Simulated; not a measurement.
# K4Ag2As2, r2SCAN: a self-consistent calculation at fixed positions

Program: an electronic-structure code (development build), plane waves with its own PAW datasets. The cell is strained, with displaced atoms. It was generated, and needn't be a real material.

## Input

Lengths are in Å, energies in eV and positions fractional. Keys for the starting density, mixing and convergence are left out.

```yaml
crystal:
  lattice:
    - [5.081328, 4.002795, 0.003257]
    - [5.051034, -3.964469, 0.000297]
    - [-0.002135, -0.00225, -6.069371]
  atoms:
    - { symbol: K, position: [0.711155, 0.959975, 0.757864] }
    - { symbol: K, position: [0.317379, 0.042151, 0.248611] }
    - { symbol: K, position: [0.941179, 0.697395, 0.217658] }
    - { symbol: K, position: [0.053577, 0.312797, 0.732224] }
    - { symbol: Ag, position: [0.506037, 0.505658, 0.002822] }
    - { symbol: Ag, position: [0.536573, 0.499286, 0.517087] }
    - { symbol: As, position: [0.250092, 0.76661, 0.756421] }
    - { symbol: As, position: [0.748605, 0.257278, 0.264857] }
kpoints:
  mp_grid: { grid: [3, 3, 3], shift: [0.5, 0.5, 0.0] }
magnetization:
  spin_polarized: false
scf:
  occupations: { method: fermi_dirac, width: 0.0749 }
  lower_state_search: "off"
hamiltonian:
  pseudopotentials: { kind: paw }
  xc: r2scan
basis:
  ecutwfc: 500
```

## Result

- Free energy: -31110.7004 eV per cell, -3888.8375 eV per atom (its zero depends on the PAW datasets)
- Energy extrapolated to zero smearing: -31110.7004 eV per cell
- Valence electrons: 104
- k-points at the start of the run: 14
- Spin: not polarised

Electrons near each atom are the smooth valence density's integral over a sphere (radii in Å: K 1.40, Ag 1.40, As 1.40). The spheres may overlap, only waves up to 11 Å⁻¹ are summed, and the values aren't ionic charges.

| Atom | Electrons |
|---|---|
| K 1 | 7.83 |
| K 2 | 7.83 |
| K 3 | 7.83 |
| K 4 | 7.83 |
| Ag 5 | 18.11 |
| Ag 6 | 18.15 |
| As 7 | 14.04 |
| As 8 | 14.17 |

Long-wave Fourier components of the smooth valence density, as the integral over the cell of the density times exp(-iG·r), in electrons:

| h k l | d, Å | Re | Im |
|---|---|---|---|
| 1 0 0 | 6.286 | -24.8 | 5.22 |
| 0 1 0 | 6.240 | -24.2 | 0.56 |
| 0 0 1 | 6.069 | 0.48 | 1.69 |
| 1 1 0 | 5.066 | 41.3 | -5.82 |
| 1 0 -1 | 4.369 | -16.6 | -3.64 |
| 1 0 1 | 4.364 | 16.5 | -3.61 |
| 0 1 1 | 4.351 | -15.7 | 4.29 |
| 0 1 -1 | 4.350 | 16.2 | 4.19 |
| 1 -1 0 | 3.983 | 4.44 | -5.35 |
| 1 1 -1 | 3.891 | -0.85 | 1.82 |
| 1 1 1 | 3.888 | -0.57 | 5.88 |
| 1 -1 -1 | 3.331 | 21.9 | 0.05 |
| 1 -1 1 | 3.329 | -19.7 | 3.16 |
| 2 0 0 | 3.143 | 3.85 | -5.24 |

This state isn't known to be the ground state.
